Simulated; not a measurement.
# SnH6K2O6, r2SCAN: a self-consistent calculation at fixed positions

Program: an electronic-structure code (development build), plane waves with its own PAW datasets. The cell is strained, with displaced atoms. It was generated, and needn't be a real material.

## Input

Lengths are in Å, energies in eV and positions fractional. Keys for the starting density, mixing and convergence are left out.

```yaml
crystal:
  lattice:
    - [3.337041, 1.835199, 4.143719]
    - [-3.295794, 1.862933, 4.099872]
    - [0.044642, -3.795745, 4.164946]
  atoms:
    - { symbol: Sn, position: [0.997066, 0.003801, 0.001324] }
    - { symbol: H, position: [0.235341, 0.357596, 0.792496] }
    - { symbol: H, position: [0.799504, 0.235727, 0.356288] }
    - { symbol: H, position: [0.359795, 0.803076, 0.238433] }
    - { symbol: H, position: [0.774847, 0.628629, 0.202082] }
    - { symbol: H, position: [0.206254, 0.762852, 0.637159] }
    - { symbol: H, position: [0.652018, 0.210366, 0.758227] }
    - { symbol: K, position: [0.293068, 0.294114, 0.281959] }
    - { symbol: K, position: [0.711466, 0.71399, 0.716697] }
    - { symbol: O, position: [0.29646, 0.187764, 0.785423] }
    - { symbol: O, position: [0.793119, 0.299037, 0.17169] }
    - { symbol: O, position: [0.179062, 0.808828, 0.293273] }
    - { symbol: O, position: [0.717038, 0.820672, 0.19993] }
    - { symbol: O, position: [0.192473, 0.712846, 0.824483] }
    - { symbol: O, position: [0.824412, 0.194297, 0.709681] }
kpoints:
  mp_grid: { grid: [4, 4, 4], shift: [0.5, 0.5, 0.0] }
magnetization:
  spin_polarized: false
scf:
  occupations: { method: fermi_dirac, width: 0.0206 }
  lower_state_search: "off"
hamiltonian:
  pseudopotentials: { kind: paw }
  xc: r2scan
basis:
  ecutwfc: 500
```

## Result

- Free energy: -12636.3815 eV per cell, -842.4254 eV per atom (its zero depends on the PAW datasets)
- Energy extrapolated to zero smearing: -12636.3815 eV per cell
- Valence electrons: 74
- k-points at the start of the run: 32
- Spin: not polarised

Electrons near each atom are the smooth valence density's integral over a sphere (radii in Å: Sn 1.40, H 0.66, K 1.40, O 0.95). The spheres may overlap, only waves up to 11 Å⁻¹ are summed, and the values aren't ionic charges.

| Atom | Electrons |
|---|---|
| Sn 1 | 12.92 |
| H 2 | 1.21 |
| H 3 | 0.99 |
| H 4 | 1.10 |
| H 5 | 0.93 |
| H 6 | 1.01 |
| H 7 | 1.25 |
| K 8 | 7.86 |
| K 9 | 7.85 |
| O 10 | 5.95 |
| O 11 | 5.89 |
| O 12 | 5.91 |
| O 13 | 5.89 |
| O 14 | 5.90 |
| O 15 | 5.98 |

Long-wave Fourier components of the smooth valence density, as its integral over the cell times exp(-iG·r), in electrons:

| h k l | d, Å | Re | Im |
|---|---|---|---|
| 1 0 0 | 5.185 | 12.9 | 0.46 |
| 0 1 0 | 5.171 | 12.6 | -0.28 |
| 0 0 1 | 5.168 | 13.0 | 0.16 |
| 1 0 1 | 4.254 | 8.75 | 1.08 |
| 0 1 1 | 4.188 | 8.16 | 0.22 |
| 1 1 0 | 4.143 | 8.70 | 0.88 |
| 1 1 1 | 4.136 | 11.3 | -0.34 |
| 1 -1 0 | 3.316 | 9.68 | -0.46 |
| 0 1 -1 | 3.284 | 8.26 | -0.24 |
| 1 0 -1 | 3.261 | 9.21 | 0.66 |
| 1 -1 1 | 2.808 | 5.01 | 0.17 |
| 1 -1 -1 | 2.774 | 6.38 | 0.26 |
| 1 1 -1 | 2.743 | 6.23 | 0.51 |
| 1 1 2 | 2.736 | 4.86 | -0.08 |

This state isn't known to be the ground state.
